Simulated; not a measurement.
# AgSb2F12, PBE: a self-consistent calculation at fixed positions

Program: an electronic-structure code (development build), plane waves with its own PAW datasets. The cell is a slab in vacuum. It was generated, and needn't be a real material.

## Input

Lengths are in Å, energies in eV and positions fractional. Keys for the starting density, mixing and convergence are left out.

```yaml
crystal:
  lattice:
    - [5.430317, 0.0, 0.0]
    - [2.098796, -4.793705, 0.0]
    - [0.0, 0.0, 23.77235938]
  atoms:
    - { symbol: Ag, position: [0.876482, 0.368549, 0.62156433] }
    - { symbol: Sb, position: [0.276269, 0.645114, 0.51713236] }
    - { symbol: Sb, position: [0.007002, 0.247461, 0.35472837] }
    - { symbol: F, position: [0.491558, 0.263604, 0.51515644] }
    - { symbol: F, position: [0.826199, 0.628474, 0.35916209] }
    - { symbol: F, position: [0.578353, 0.604312, 0.5678195] }
    - { symbol: F, position: [0.237059, 0.029112, 0.66696216] }
    - { symbol: F, position: [0.994094, 0.592016, 0.48703281] }
    - { symbol: F, position: [0.295464, 0.302336, 0.38716393] }
    - { symbol: F, position: [0.411038, 0.719061, 0.45746582] }
    - { symbol: F, position: [0.87586, 0.136167, 0.4108614] }
    - { symbol: F, position: [0.155803, 0.557928, 0.5898739] }
    - { symbol: F, position: [0.66799, 0.137646, 0.64251275] }
    - { symbol: F, position: [0.109783, 0.980532, 0.53931082] }
    - { symbol: F, position: [0.219383, 0.858993, 0.33303784] }
kpoints:
  mp_grid: { grid: [4, 4, 1], shift: [0.0, 0.0, 0.0] }
magnetization:
  spin_polarized: false
scf:
  occupations: { method: fermi_dirac }
hamiltonian:
  pseudopotentials: { kind: paw }
  xc: pbe
basis:
  ecutwfc: 420
efield:
  axis: 3
  dipole_correction: true
```

## Result

- Free energy: -30249.7695 eV per cell, -2016.6513 eV per atom (its zero depends on the PAW datasets)
- Energy extrapolated to zero smearing: -30249.6567 eV per cell
- Valence electrons: 133
- k-points at the start of the run: 10
- Spin: not polarised

Electrons near each atom are the smooth valence density's integral over a sphere (radii in Å: Ag 1.40, Sb 1.40, F 0.96). The spheres may overlap, only waves up to 11 Å⁻¹ are summed, and the values aren't ionic charges.

| Atom | Electrons |
|---|---|
| Ag 1 | 17.76 |
| Sb 2 | 15.41 |
| Sb 3 | 14.32 |
| F 4 | 6.75 |
| F 5 | 6.72 |
| F 6 | 6.75 |
| F 7 | 6.44 |
| F 8 | 6.78 |
| F 9 | 6.72 |
| F 10 | 6.86 |
| F 11 | 6.82 |
| F 12 | 6.72 |
| F 13 | 6.51 |
| F 14 | 6.87 |
| F 15 | 6.65 |

Long-wave Fourier components of the smooth valence density, as the integral over the cell of the density times exp(-iG·r), in electrons:

| h k l | d, Å | Re | Im |
|---|---|---|---|
| 0 0 1 | 23.772 | -104 | 1.34 |
| 0 0 2 | 11.886 | 38.5 | -5.85 |
| 0 0 3 | 7.924 | 17.2 | 12.6 |
| 0 0 4 | 5.943 | -31.0 | -16.9 |
| 1 0 0 | 4.974 | 22.6 | -13.9 |
| 1 0 1 | 4.869 | -20.4 | 5.72 |
| 1 0 -1 | 4.869 | -7.32 | 19.8 |
| 0 1 0 | 4.794 | -16.9 | -10.8 |
| 0 0 5 | 4.755 | 7.05 | 15.3 |
| 0 1 1 | 4.699 | 21.8 | 0.38 |
| 0 1 -1 | 4.699 | 14.1 | 7.25 |
| 1 0 2 | 4.589 | 2.18 | -4.65 |
| 1 0 -2 | 4.589 | -13.6 | -19.0 |
| 1 1 0 | 4.459 | 17.5 | -20.8 |

This state isn't known to be the ground state.
